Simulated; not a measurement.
# InAg2Tm, r2SCAN: a self-consistent calculation at fixed positions

Program: an electronic-structure code (development build), plane waves with its own PAW datasets. The cell is strained, with displaced atoms. It was generated, and needn't be a real material.

## Input

Lengths are in Å, energies in eV and positions fractional. Keys for the starting density, mixing and convergence are left out.

```yaml
crystal:
  lattice:
    - [0.014357, 3.464231, 3.481734]
    - [3.353113, 0.125697, 3.370394]
    - [3.517465, 3.517243, -0.038655]
  atoms:
    - { symbol: In, position: [0.000614, 0.038033, 0.998163] }
    - { symbol: Ag, position: [0.188574, 0.360576, 0.310151] }
    - { symbol: Ag, position: [0.79881, 0.682611, 0.740403] }
    - { symbol: Tm, position: [0.541427, 0.436349, 0.513465] }
kpoints:
  mp_grid: { grid: [5, 5, 5], shift: [0.5, 0.5, 0.5] }
magnetization:
  spin_polarized: false
scf:
  occupations: { method: fermi_dirac }
  lower_state_search: standard
hamiltonian:
  pseudopotentials: { kind: paw }
  xc: r2scan
basis:
  ecutwfc: 500
```

## Result

- Free energy: -33741.7272 eV per cell, -8435.4318 eV per atom (its zero depends on the PAW datasets)
- Energy extrapolated to zero smearing: -33741.5605 eV per cell
- Valence electrons: 74
- k-points at the start of the run: 63
- Spin: not polarised

Electrons near each atom are the smooth valence density's integral over a sphere (radii in Å: In 1.40, Ag 1.40, Tm 1.40). The spheres may overlap, only waves up to 11 Å⁻¹ are summed, and the values aren't ionic charges.

| Atom | Electrons |
|---|---|
| In 1 | 11.69 |
| Ag 2 | 18.33 |
| Ag 3 | 18.32 |
| Tm 4 | 21.01 |

Long-wave Fourier components of the smooth valence density, as its integral over the cell times exp(-iG·r), in electrons:

| h k l | d, Å | Re | Im |
|---|---|---|---|
| 0 0 1 | 4.062 | -15.2 | 2.68 |
| 1 1 1 | 4.002 | 3.12 | -6.32 |
| 1 0 0 | 3.979 | 1.98 | 5.03 |
| 0 1 0 | 3.810 | -22.9 | -6.99 |
| 1 1 0 | 3.442 | -1.90 | 2.92 |
| 1 0 1 | 3.424 | -2.81 | -2.40 |
| 0 1 1 | 3.422 | 5.53 | 9.05 |
| 1 1 2 | 2.487 | 35.7 | -8.64 |
| 1 0 -1 | 2.483 | 37.7 | 1.04 |
| 2 1 1 | 2.456 | 40.2 | -8.76 |
| 0 1 -1 | 2.400 | 37.4 | 5.35 |
| 1 2 1 | 2.375 | 27.7 | -0.99 |
| 1 -1 0 | 2.359 | 28.7 | -4.71 |
| 0 1 2 | 2.117 | 6.54 | -10.6 |

This state isn't known to be the ground state.
